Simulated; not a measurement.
# AuCrS2, BLYP: a self-consistent calculation at fixed positions

Program: an electronic-structure code (development build), plane waves with its own PAW datasets. The cell is strained, with displaced atoms. It was generated, and needn't be a real material.

## Input

Lengths are in Å, energies in eV and positions fractional. Keys for the starting density, mixing and convergence are left out.

```yaml
crystal:
  lattice:
    - [1.711425, 3.056164, -0.039192]
    - [-1.695018, 3.046692, -0.045571]
    - [-1.687381, 0.911861, 7.19729]
  atoms:
    - { symbol: Au, position: [0.856305, 0.341635, 0.479312] }
    - { symbol: Cr, position: [0.403578, 0.25087, 0.01415] }
    - { symbol: S, position: [0.902097, 0.137309, 0.795014] }
    - { symbol: S, position: [0.721595, 0.564774, 0.174283] }
kpoints:
  mp_grid: { grid: [6, 6, 3], shift: [0.5, 0.0, 0.0] }
magnetization:
  spin_polarized: false
scf:
  occupations: { method: fermi_dirac }
  lower_state_search: "off"
hamiltonian:
  pseudopotentials: { kind: paw }
  xc: blyp
basis:
  ecutwfc: 420
```

## Result

- Free energy: -18374.4665 eV per cell, -4593.6166 eV per atom (its zero depends on the PAW datasets)
- Energy extrapolated to zero smearing: -18374.3781 eV per cell
- Valence electrons: 45
- k-points at the start of the run: 54
- Spin: not polarised

Electrons near each atom are the smooth valence density's integral over a sphere (radii in Å: Au 1.40, Cr 1.40, S 1.32). The spheres may overlap, only waves up to 11 Å⁻¹ are summed, and the values aren't ionic charges.

| Atom | Electrons |
|---|---|
| Au 1 | 17.99 |
| Cr 2 | 13.61 |
| S 3 | 5.43 |
| S 4 | 5.79 |

Long-wave Fourier components of the smooth valence density, as its integral over the cell times exp(-iG·r), in electrons:

| h k l | d, Å | Re | Im |
|---|---|---|---|
| 0 0 1 | 7.213 | -0.55 | -3.00 |
| 0 0 2 | 3.606 | 18.4 | 0.70 |
| 1 1 0 | 3.032 | 0.39 | -6.58 |
| 1 0 0 | 2.949 | 1.03 | 7.73 |
| 0 1 1 | 2.933 | 6.20 | 4.63 |
| 1 1 1 | 2.915 | -10.7 | 19.7 |
| 1 0 -1 | 2.882 | -15.5 | -14.5 |
| 0 1 0 | 2.874 | -6.76 | -19.4 |
| 1 1 -1 | 2.689 | -5.90 | 13.5 |
| 1 0 1 | 2.600 | -11.6 | -9.75 |
| 0 1 2 | 2.583 | -3.20 | -14.9 |
| 1 0 -2 | 2.467 | 0.03 | -2.83 |
| 0 1 -1 | 2.467 | 4.67 | -3.30 |
| 1 1 2 | 2.461 | -0.30 | 1.97 |

This state isn't known to be the ground state.
